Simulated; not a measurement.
# Ga4Ru4B, PBE: a self-consistent calculation at fixed positions

Program: an electronic-structure code (development build), plane waves with its own PAW datasets. The cell is a crystal's, with a point defect. It was generated, and needn't be a real material.

## Input

Lengths are in Å, energies in eV and positions fractional. Keys for the starting density, mixing and convergence are left out.

```yaml
crystal:
  lattice:
    - [6.204047, -0.013941, 0.002748]
    - [-0.013941, 6.203535, -0.001418]
    - [0.001374, -0.000709, 3.099369]
  atoms:
    - { symbol: Ga, position: [0.247309, 0.251731, 0.515094] }
    - { symbol: Ga, position: [0.222314, 0.736819, 0.501904] }
    - { symbol: Ga, position: [0.772709, 0.258246, 0.488226] }
    - { symbol: Ga, position: [0.757962, 0.758554, 0.461671] }
    - { symbol: Ru, position: [0.996026, 0.969212, 0.950941] }
    - { symbol: Ru, position: [0.982354, 0.483489, 0.947403] }
    - { symbol: Ru, position: [0.498631, 0.020132, 0.969481] }
    - { symbol: Ru, position: [0.486533, 0.497143, 0.059451] }
    - { symbol: B, position: [0.489458, 0.690063, 0.493662] }
kpoints:
  mp_grid: { grid: [3, 3, 6], shift: [0.5, 0.5, 0.0] }
magnetization:
  spin_polarized: false
scf:
  occupations: { method: fermi_dirac }
  lower_state_search: "off"
hamiltonian:
  pseudopotentials: { kind: paw }
  xc: pbe
basis:
  ecutwfc: 420
```

## Result

- Free energy: -38800.1424 eV per cell, -4311.1269 eV per atom (its zero depends on the PAW datasets)
- Energy extrapolated to zero smearing: -38800.0666 eV per cell
- Valence electrons: 119
- k-points at the start of the run: 28
- Spin: not polarised

Electrons near each atom are the smooth valence density's integral over a sphere (radii in Å: Ga 1.40, Ru 1.40, B 1.15). The spheres may overlap, only waves up to 11 Å⁻¹ are summed, and the values aren't ionic charges.

| Atom | Electrons |
|---|---|
| Ga 1 | 12.35 |
| Ga 2 | 12.96 |
| Ga 3 | 12.42 |
| Ga 4 | 12.93 |
| Ru 5 | 15.25 |
| Ru 6 | 15.29 |
| Ru 7 | 15.01 |
| Ru 8 | 15.66 |
| B 9 | 4.29 |

Long-wave Fourier components of the smooth valence density, as its integral over the cell times exp(-iG·r), in electrons:

| h k l | d, Å | Re | Im |
|---|---|---|---|
| 1 0 0 | 6.204 | 2.03 | 0.49 |
| 0 1 0 | 6.204 | -2.27 | 1.53 |
| 1 -1 0 | 4.397 | 0.64 | -0.69 |
| 1 1 0 | 4.377 | 0.43 | 2.57 |
| 2 0 0 | 3.102 | 4.98 | 4.86 |
| 0 2 0 | 3.102 | 0.75 | 3.23 |
| 0 0 1 | 3.099 | -0.20 | 2.59 |
| 2 -1 0 | 2.780 | -3.89 | -3.79 |
| 1 -2 0 | 2.779 | 0.49 | -7.81 |
| 1 0 1 | 2.774 | 0.85 | 7.80 |
| 0 1 -1 | 2.773 | -0.52 | -6.23 |
| 0 1 1 | 2.772 | 3.76 | 3.21 |
| 1 0 -1 | 2.772 | -5.10 | -6.48 |
| 2 1 0 | 2.769 | 4.61 | -1.80 |

This state isn't known to be the ground state.
